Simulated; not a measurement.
# Sb2Te2I2, PBE: a self-consistent calculation at fixed positions

Program: an electronic-structure code (development build), plane waves with its own PAW datasets. The cell is strained, with displaced atoms. It was generated, and needn't be a real material.

## Input

Lengths are in Å, energies in eV and positions fractional. Keys for the starting density, mixing and convergence are left out.

```yaml
crystal:
  lattice:
    - [7.546211, 0.02369, -0.224636]
    - [0.309839, 6.191913, 3.662702]
    - [-1.2943, -1.072072, 3.731442]
  atoms:
    - { symbol: Sb, position: [0.824115, 0.478292, 0.623592] }
    - { symbol: Sb, position: [0.295871, 0.468829, 0.386985] }
    - { symbol: Te, position: [0.086369, 0.241961, 0.930527] }
    - { symbol: Te, position: [0.922372, 0.7345, 0.045213] }
    - { symbol: I, position: [0.619456, 0.160205, 0.182582] }
    - { symbol: I, position: [0.361988, 0.775176, 0.761119] }
kpoints:
  mp_grid: { grid: [3, 3, 5], shift: [0.5, 0.5, 0.0] }
magnetization:
  spin_polarized: false
scf:
  occupations: { method: fermi_dirac }
  lower_state_search: "off"
hamiltonian:
  pseudopotentials: { kind: paw }
  xc: pbe
basis:
  ecutwfc: 420
```

## Result

- Free energy: -41953.8510 eV per cell, -6992.3085 eV per atom (its zero depends on the PAW datasets)
- Energy extrapolated to zero smearing: -41953.8404 eV per cell
- Valence electrons: 96
- k-points at the start of the run: 23
- Spin: not polarised

Electrons near each atom are the smooth valence density's integral over a sphere (radii in Å: Sb 1.40, Te 1.40, I 1.40). The spheres may overlap, only waves up to 11 Å⁻¹ are summed, and the values aren't ionic charges.

| Atom | Electrons |
|---|---|
| Sb 1 | 13.28 |
| Sb 2 | 12.86 |
| Te 3 | 14.34 |
| Te 4 | 14.07 |
| I 5 | 15.05 |
| I 6 | 15.06 |

Long-wave Fourier components of the smooth valence density, as its integral over the cell times exp(-iG·r), in electrons:

| h k l | d, Å | Re | Im |
|---|---|---|---|
| 1 0 0 | 7.039 | 5.93 | -2.67 |
| 0 1 0 | 6.967 | -16.2 | -2.31 |
| 1 1 0 | 5.273 | -4.47 | 3.11 |
| 1 -1 0 | 4.683 | -14.0 | 3.00 |
| 1 0 -1 | 3.924 | 5.42 | -3.42 |
| 1 -1 -1 | 3.753 | 8.51 | 2.30 |
| 0 0 1 | 3.720 | 11.2 | 3.12 |
| 0 1 1 | 3.688 | 3.68 | -4.21 |
| 2 0 0 | 3.520 | -4.31 | 12.4 |
| 0 2 0 | 3.484 | -17.9 | -3.50 |
| 2 1 0 | 3.302 | -21.9 | -17.1 |
| 1 2 0 | 3.280 | 5.29 | 7.66 |
| 2 0 -1 | 3.195 | 35.7 | -12.0 |
| 1 1 -1 | 3.161 | -42.2 | 1.03 |

This state isn't known to be the ground state.
